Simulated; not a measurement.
# Cu2Al2Br8, PBE: a self-consistent calculation at fixed positions

Program: an electronic-structure code (development build), plane waves with its own PAW datasets. The cell is strained, with displaced atoms. It was generated, and needn't be a real material.

## Input

Lengths are in Å, energies in eV and positions fractional. Keys for the starting density, mixing and convergence are left out.

```yaml
crystal:
  lattice:
    - [5.714781, 0.121477, 0.01458]
    - [0.121477, 5.753103, -0.026322]
    - [0.026973, -0.048696, 10.040616]
  atoms:
    - { symbol: Cu, position: [0.485964, 0.501885, 0.490225] }
    - { symbol: Cu, position: [0.486747, 0.501553, 0.995892] }
    - { symbol: Al, position: [0.508631, 0.026233, 0.245099] }
    - { symbol: Al, position: [0.031633, 0.499287, 0.76195] }
    - { symbol: Br, position: [0.742752, 0.235118, 0.351826] }
    - { symbol: Br, position: [0.224361, 0.255834, 0.640748] }
    - { symbol: Br, position: [0.28265, 0.764321, 0.364308] }
    - { symbol: Br, position: [0.756156, 0.750059, 0.648245] }
    - { symbol: Br, position: [0.750742, 0.764745, 0.126354] }
    - { symbol: Br, position: [0.232941, 0.738618, 0.880864] }
    - { symbol: Br, position: [0.251627, 0.234795, 0.123561] }
    - { symbol: Br, position: [0.796352, 0.255602, 0.880328] }
kpoints:
  mp_grid: { grid: [3, 3, 2], shift: [0.0, 0.0, 0.5] }
magnetization:
  spin_polarized: false
scf:
  occupations: { method: fermi_dirac }
  lower_state_search: "off"
hamiltonian:
  pseudopotentials: { kind: paw }
  xc: pbe
basis:
  ecutwfc: 420
```

## Result

- Free energy: -36599.6887 eV per cell, -3049.9741 eV per atom (its zero depends on the PAW datasets)
- Energy extrapolated to zero smearing: -36599.6887 eV per cell
- Valence electrons: 100
- k-points at the start of the run: 9
- Spin: not polarised

Electrons near each atom are the smooth valence density's integral over a sphere (radii in Å: Cu 1.40, Al 1.40, Br 1.40). The spheres may overlap, only waves up to 11 Å⁻¹ are summed, and the values aren't ionic charges.

| Atom | Electrons |
|---|---|
| Cu 1 | 18.44 |
| Cu 2 | 18.55 |
| Al 3 | 2.75 |
| Al 4 | 2.80 |
| Br 5 | 6.25 |
| Br 6 | 6.24 |
| Br 7 | 6.22 |
| Br 8 | 6.12 |
| Br 9 | 6.17 |
| Br 10 | 6.29 |
| Br 11 | 6.21 |
| Br 12 | 6.18 |

Long-wave Fourier components of the smooth valence density, as the integral over the cell of the density times exp(-iG·r), in electrons:

| h k l | d, Å | Re | Im |
|---|---|---|---|
| 0 0 1 | 10.040 | 2.84 | -0.83 |
| 0 1 0 | 5.749 | -33.7 | 0.17 |
| 1 0 0 | 5.711 | -32.9 | -3.14 |
| 0 0 2 | 5.020 | 26.9 | 3.10 |
| 0 1 -1 | 5.010 | 0.20 | 4.05 |
| 1 0 1 | 4.976 | 2.20 | 6.99 |
| 0 1 1 | 4.968 | -0.79 | -4.58 |
| 1 0 -1 | 4.952 | 1.05 | -6.45 |
| 1 1 0 | 4.140 | 29.9 | 1.34 |
| 1 -1 0 | 3.968 | 30.3 | 5.45 |
| 1 1 -1 | 3.832 | -0.40 | 2.28 |
| 1 1 1 | 3.824 | 0.33 | -1.80 |
| 0 1 -2 | 3.800 | -31.5 | 3.97 |
| 1 0 2 | 3.781 | -30.8 | -6.54 |

This state isn't known to be the ground state.
